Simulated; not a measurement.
# NaGa2, HSE06 with spin-orbit coupling: a self-consistent calculation at fixed positions

Program: an electronic-structure code (development build), plane waves with its own PAW datasets. The cell is a known structure type with other elements put in, then strained and with its atoms displaced. It was generated, and needn't be a real material.

## Input

Lengths are in Å, energies in eV and positions fractional. Keys for the starting density, mixing and convergence are left out.

```yaml
crystal:
  lattice:
    - [0.067221, 2.84397, 2.845611]
    - [2.888412, 0.019157, 2.893675]
    - [2.871451, 2.875073, 0.036118]
  atoms:
    - { symbol: Na, position: [0.996311, 0.016929, 0.928774] }
    - { symbol: Ga, position: [0.261223, 0.283704, 0.1857] }
    - { symbol: Ga, position: [0.718503, 0.737472, 0.795147] }
kpoints:
  mp_grid: { grid: [3, 3, 3], shift: [0, 0, 0] }
magnetization:
  noncollinear: true
  spin_orbit: true
scf:
  occupations: { method: fermi_dirac }
hamiltonian:
  pseudopotentials: { kind: paw_fr }
  xc: hse06
basis:
  ecutwfc: 420
```

## Result

The hybrid ran on the mesh above. Its free energy and density were then corrected to a 6×5×6 mesh, by adding the change that a PBE run showed between the two meshes.

- Free energy: -9048.9561 eV per cell, -3016.3187 eV per atom (its zero depends on the PAW datasets)
- Valence electrons: 35
- k-points at the start of the run: 14
- Spin: spinor wavefunctions, with every site's spin moment under 0.01 μB

Electrons near each atom are the smooth valence density's integral over a sphere (radii in Å: Na 1.40, Ga 1.40). The spheres may overlap, only waves up to 11 Å⁻¹ are summed, and the values aren't ionic charges.

| Atom | Electrons |
|---|---|
| Na 1 | 9.18 |
| Ga 2 | 12.13 |
| Ga 3 | 12.13 |

Long-wave Fourier components of the smooth valence density, as its integral over the cell times exp(-iG·r), in electrons:

| h k l | d, Å | Re | Im |
|---|---|---|---|
| 1 1 1 | 3.337 | 5.19 | 2.39 |
| 0 1 0 | 3.307 | 4.05 | -0.55 |
| 0 0 1 | 3.281 | 12.6 | 3.35 |
| 1 0 0 | 3.234 | 4.25 | -0.01 |
| 1 1 0 | 2.851 | -10.5 | -0.49 |
| 1 0 1 | 2.850 | -11.3 | 0.82 |
| 0 1 1 | 2.845 | -11.1 | 2.28 |
| 1 2 1 | 2.044 | 19.2 | 1.23 |
| 1 1 2 | 2.031 | 16.5 | 5.39 |
| 0 1 -1 | 2.020 | 16.8 | -4.36 |
| 2 1 1 | 2.011 | 18.7 | 3.67 |
| 1 -1 0 | 1.996 | 18.9 | 2.48 |
| 1 0 -1 | 1.985 | 17.0 | -2.12 |
| 1 2 2 | 1.738 | 6.78 | 3.22 |

This state isn't known to be the ground state.
